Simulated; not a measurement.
# Sr4N2Br2, PBE: a self-consistent calculation at fixed positions

Program: an electronic-structure code (development build), plane waves with its own PAW datasets. The cell is strained, with displaced atoms. It was generated, and needn't be a real material.

## Input

Lengths are in Å, energies in eV and positions fractional. Keys for the starting density, mixing and convergence are left out.

```yaml
crystal:
  lattice:
    - [5.848246, 3.356681, 0.002386]
    - [-1.960486, 3.375856, -0.011588]
    - [0.018469, -2.264673, 7.241322]
  atoms:
    - { symbol: Sr, position: [0.099461, 0.413967, 0.692101] }
    - { symbol: Sr, position: [0.662766, 0.809145, 0.70318] }
    - { symbol: Sr, position: [0.38041, 0.235546, 0.35421] }
    - { symbol: Sr, position: [0.908357, 0.669053, 0.326781] }
    - { symbol: "N", position: [0.218541, 0.661678, 0.473828] }
    - { symbol: "N", position: [0.762627, 0.198465, 0.490503] }
    - { symbol: Br, position: [0.015323, 0.972529, 0.967517] }
    - { symbol: Br, position: [0.469172, 0.52152, 0.999345] }
kpoints:
  mp_grid: { grid: [3, 5, 3], shift: [0.0, 0.0, 0.0] }
magnetization:
  spin_polarized: false
scf:
  occupations: { method: fermi_dirac, width: 0.0259 }
  lower_state_search: "off"
hamiltonian:
  pseudopotentials: { kind: paw }
  xc: pbe
basis:
  ecutwfc: 420
```

## Result

- Free energy: -20519.1303 eV per cell, -2564.8913 eV per atom (its zero depends on the PAW datasets)
- Energy extrapolated to zero smearing: -20519.1303 eV per cell
- Valence electrons: 64
- k-points at the start of the run: 23
- Spin: not polarised

Electrons near each atom are the smooth valence density's integral over a sphere (radii in Å: Sr 1.40, N 1.02, Br 1.40). The spheres may overlap, only waves up to 11 Å⁻¹ are summed, and the values aren't ionic charges.

| Atom | Electrons |
|---|---|
| Sr 1 | 8.28 |
| Sr 2 | 8.13 |
| Sr 3 | 8.37 |
| Sr 4 | 8.30 |
| N 5 | 4.86 |
| N 6 | 4.70 |
| Br 7 | 6.23 |
| Br 8 | 6.13 |

Long-wave Fourier components of the smooth valence density, as the integral over the cell of the density times exp(-iG·r), in electrons:

| h k l | d, Å | Re | Im |
|---|---|---|---|
| 0 0 1 | 7.236 | -12.4 | 1.90 |
| 1 0 0 | 6.664 | 4.68 | -0.58 |
| 1 0 -1 | 5.324 | 0.75 | -2.42 |
| 1 0 1 | 4.566 | -4.47 | 0.86 |
| 0 1 -1 | 3.775 | 5.18 | 1.87 |
| 0 1 0 | 3.763 | -6.17 | 2.59 |
| 0 0 2 | 3.618 | 1.82 | 6.74 |
| 1 0 -2 | 3.405 | -4.25 | -3.18 |
| 1 -1 0 | 3.343 | 3.89 | 2.74 |
| 1 1 -1 | 3.333 | 2.18 | -3.82 |
| 2 0 0 | 3.332 | 0.83 | 0.16 |
| 1 -1 1 | 3.237 | -4.43 | -0.84 |
| 2 0 -1 | 3.219 | -4.52 | 0.62 |
| 1 1 0 | 3.215 | -5.32 | 9.29 |

This state isn't known to be the ground state.
